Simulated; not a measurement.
# Sr2Ru2O4, r2SCAN with spin-orbit coupling: a self-consistent calculation at fixed positions

Program: an electronic-structure code (development build), plane waves with its own PAW datasets. The cell is a known structure type with other elements put in, at an estimated volume. It was generated, and needn't be a real material.

## Input

Lengths are in Å, energies in eV and positions fractional. Keys for the starting density, mixing and convergence are left out.

```yaml
crystal:
  lattice:
    - [3.692034, 0.0, 0.0]
    - [1.846017, -8.434664, 0.0]
    - [0.0, 0.0, -4.03639]
  atoms:
    - { symbol: Sr, position: [0.331, 0.338, 0.75] }
    - { symbol: Sr, position: [0.669, 0.662, 0.25] }
    - { symbol: Ru, position: [0.061, 0.878, 0.75], spin: 2, spin_axis: [0.0, 0.0, -1.0] }
    - { symbol: Ru, position: [0.939, 0.122, 0.25], spin: 2, spin_axis: [0.0, 0.0, -1.0] }
    - { symbol: O, position: [0.945, 0.11, 0.75] }
    - { symbol: O, position: [0.055, 0.89, 0.25] }
    - { symbol: O, position: [0.181, 0.638, 0.75] }
    - { symbol: O, position: [0.819, 0.362, 0.25] }
kpoints:
  mp_grid: { grid: [5, 2, 5], shift: [0.0, 0.5, 0.5] }
magnetization:
  noncollinear: true
  spin_orbit: true
scf:
  occupations: { method: fermi_dirac }
hamiltonian:
  pseudopotentials: { kind: paw_fr }
  xc: r2scan
basis:
  ecutwfc: 500
```

## Result

- Free energy: -21147.3980 eV per cell, -2643.4247 eV per atom (its zero depends on the PAW datasets)
- Energy extrapolated to zero smearing: -21147.3474 eV per cell
- Valence electrons: 76
- k-points at the start of the run: 15
- Spin: spinor wavefunctions
- Total spin moment of the cell: about (0.0, 0.0, -4.0) μB

Electrons near each atom are the smooth valence density's integral over a sphere (radii in Å: Sr 1.40, Ru 1.40, O 0.95). The spheres may overlap, only waves up to 11 Å⁻¹ are summed, and the values aren't ionic charges. The spin moments are the program's own, under a smooth weight round each atom that overlaps its neighbours', so an atom can show some of a neighbour's spin and they needn't add up to the total.

| Atom | Electrons | Spin moment (x, y, z), μB |
|---|---|---|
| Sr 1 | 8.06 | 0.00, 0.00, 0.00 |
| Sr 2 | 8.06 | 0.00, 0.00, 0.00 |
| Ru 3 | 15.40 | 0.00, 0.00, -1.43 |
| Ru 4 | 15.40 | 0.00, 0.00, -1.43 |
| O 5 | 5.80 | 0.00, 0.00, -0.42 |
| O 6 | 5.80 | 0.00, 0.00, -0.42 |
| O 7 | 5.67 | 0.00, 0.00, -0.17 |
| O 8 | 5.67 | 0.00, 0.00, -0.17 |

Long-wave Fourier components of the smooth valence density, as its integral over the cell times exp(-iG·r), in electrons:

| h k l | d, Å | Re | Im |
|---|---|---|---|
| 0 1 0 | 8.435 | 13.6 | 0.00 |
| 0 2 0 | 4.217 | -4.66 | 0.00 |
| 0 1 1 | 3.641 | -7.27 | 0.00 |
| 0 1 -1 | 3.641 | 7.27 | 0.00 |
| 1 0 0 | 3.607 | 28.1 | 0.00 |
| 1 1 0 | 3.607 | 28.1 | 0.00 |
| 1 2 0 | 3.086 | 13.2 | 0.00 |
| 1 -1 0 | 3.086 | 13.2 | 0.00 |
| 0 2 1 | 2.916 | -9.41 | 0.00 |
| 0 2 -1 | 2.916 | 9.41 | 0.00 |
| 0 3 0 | 2.812 | -0.41 | 0.00 |
| 1 0 1 | 2.689 | 18.3 | 0.00 |
| 1 0 -1 | 2.689 | -18.3 | 0.00 |
| 1 1 1 | 2.689 | -18.3 | 0.00 |

This state isn't known to be the ground state.
